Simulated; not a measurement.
# ZrW4Ge, r2SCAN: a self-consistent calculation at fixed positions

Program: an electronic-structure code (development build), plane waves with its own PAW datasets. The cell is a known structure type with other elements put in, at an estimated volume. It was generated, and needn't be a real material.

## Input

Lengths are in Å, energies in eV and positions fractional. Keys for the starting density, mixing and convergence are left out.

```yaml
crystal:
  lattice:
    - [0.0, 3.56894205, 3.56894205]
    - [3.56894205, 0.0, 3.56894205]
    - [3.56894205, 3.56894205, 0.0]
  atoms:
    - { symbol: Zr, position: [0.0, 0.0, 0.0] }
    - { symbol: W, position: [0.625, 0.625, 0.625] }
    - { symbol: W, position: [0.125, 0.625, 0.625] }
    - { symbol: W, position: [0.625, 0.625, 0.125] }
    - { symbol: W, position: [0.625, 0.125, 0.625] }
    - { symbol: Ge, position: [0.25, 0.25, 0.25] }
kpoints:
  mp_grid: { grid: [5, 5, 5], shift: [0.0, 0.0, 0.0] }
magnetization:
  spin_polarized: false
scf:
  occupations: { method: fermi_dirac, width: 0.0337 }
  lower_state_search: "off"
hamiltonian:
  pseudopotentials: { kind: paw }
  xc: r2scan
basis:
  ecutwfc: 500
```

## Result

- Free energy: -50083.0804 eV per cell, -8347.1801 eV per atom (its zero depends on the PAW datasets)
- Energy extrapolated to zero smearing: -50083.0713 eV per cell
- Valence electrons: 82
- k-points at the start of the run: 10
- Spin: not polarised

Electrons near each atom are the smooth valence density's integral over a sphere (radii in Å: Zr 1.40, W 1.40, Ge 1.40). The spheres may overlap, only waves up to 11 Å⁻¹ are summed, and the values aren't ionic charges.

| Atom | Electrons |
|---|---|
| Zr 1 | 10.44 |
| W 2 | 13.26 |
| W 3 | 13.26 |
| W 4 | 13.26 |
| W 5 | 13.26 |
| Ge 6 | 13.09 |

Long-wave Fourier components of the smooth valence density, as its integral over the cell times exp(-iG·r), in electrons:

| h k l | d, Å | Re | Im |
|---|---|---|---|
| 0 0 1 | 4.121 | -5.82 | 2.74 |
| 0 1 0 | 4.121 | -5.82 | 2.74 |
| 1 0 0 | 4.121 | -5.82 | 2.74 |
| 1 1 1 | 4.121 | -5.82 | -2.74 |
| 0 1 1 | 3.569 | -3.35 | 0.00 |
| 1 0 1 | 3.569 | -3.35 | 0.00 |
| 1 1 0 | 3.569 | -3.35 | 0.00 |
| 0 1 -1 | 2.524 | 13.5 | 0.00 |
| 1 0 -1 | 2.524 | 13.5 | 0.00 |
| 1 1 2 | 2.524 | 13.5 | 0.00 |
| 1 2 1 | 2.524 | 13.5 | 0.00 |
| 1 -1 0 | 2.524 | 13.5 | 0.00 |
| 2 1 1 | 2.524 | 13.5 | 0.00 |
| 0 1 2 | 2.152 | 9.89 | 14.1 |

This state isn't known to be the ground state.
